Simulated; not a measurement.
# O6Ba2B2Ca, r2SCAN: a self-consistent calculation at fixed positions

Program: an electronic-structure code (development build), plane waves with its own PAW datasets. The cell matches entry 1510656 of the Crystallography Open Database, at 1.022 times its volume per atom.

## Input

Lengths are in Å, energies in eV and positions fractional. Keys for the starting density, mixing and convergence are left out.

```yaml
crystal:
  lattice:
    - [0.0, 5.471514, 0.0]
    - [4.853048, -2.735757, 0.0]
    - [-1.574239, 2.735757, -5.823697]
  atoms:
    - { symbol: O, position: [0.278, 0.378, 0.822] }
    - { symbol: O, position: [0.722, 0.622, 0.178] }
    - { symbol: Ba, position: [0.21117, 0.73919, 0.31685] }
    - { symbol: Ba, position: [0.78883, 0.26081, 0.68315] }
    - { symbol: O, position: [0.297, 0.7617, 0.7257] }
    - { symbol: O, position: [0.261, 0.2383, 0.2743] }
    - { symbol: O, position: [0.703, 0.2383, 0.2743] }
    - { symbol: O, position: [0.739, 0.7617, 0.7257] }
    - { symbol: B, position: [0.437, 0.626, 0.752] }
    - { symbol: B, position: [0.563, 0.374, 0.248] }
    - { symbol: Ca, position: [0.0, 0.0, 0.0] }
kpoints:
  mp_grid: { grid: [4, 4, 3], shift: [0.5, 0.5, 0.0] }
magnetization:
  spin_polarized: false
scf:
  occupations: { method: fermi_dirac }
  lower_state_search: "off"
hamiltonian:
  pseudopotentials: { kind: paw }
  xc: r2scan
basis:
  ecutwfc: 500
```

## Result

- Free energy: -17493.6785 eV per cell, -1590.3344 eV per atom (its zero depends on the PAW datasets)
- Energy extrapolated to zero smearing: -17493.6785 eV per cell
- Valence electrons: 72
- k-points at the start of the run: 24
- Spin: not polarised

Electrons near each atom are the smooth valence density's integral over a sphere (radii in Å: O 0.95, Ba 1.40, B 1.15, Ca 1.40). The spheres may overlap, only waves up to 11 Å⁻¹ are summed, and the values aren't ionic charges.

| Atom | Electrons |
|---|---|
| O 1 | 5.88 |
| O 2 | 5.88 |
| Ba 3 | 7.36 |
| Ba 4 | 7.36 |
| O 5 | 5.87 |
| O 6 | 5.87 |
| O 7 | 5.87 |
| O 8 | 5.87 |
| B 9 | 5.14 |
| B 10 | 5.14 |
| Ca 11 | 8.62 |

Long-wave Fourier components of the smooth valence density, as its integral over the cell times exp(-iG·r), in electrons:

| h k l | d, Å | Re | Im |
|---|---|---|---|
| 0 0 1 | 5.824 | 3.92 | 0.00 |
| 0 1 0 | 4.685 | -2.40 | 0.00 |
| 1 0 0 | 4.594 | 1.02 | 0.00 |
| 1 -1 1 | 4.594 | 1.02 | 0.00 |
| 0 1 -1 | 4.229 | 10.6 | 0.00 |
| 1 0 1 | 4.191 | 6.41 | 0.00 |
| 1 -1 0 | 4.191 | 6.41 | 0.00 |
| 0 1 1 | 3.259 | -4.72 | 0.00 |
| 1 0 -1 | 3.214 | 2.83 | 0.00 |
| 1 -1 2 | 3.214 | 2.83 | 0.00 |
| 0 0 2 | 2.912 | -23.9 | 0.00 |
| 0 1 -2 | 2.826 | 4.27 | 0.00 |
| 1 0 2 | 2.823 | 21.7 | 0.00 |
| 1 -1 -1 | 2.823 | 21.7 | 0.00 |

This state isn't known to be the ground state.
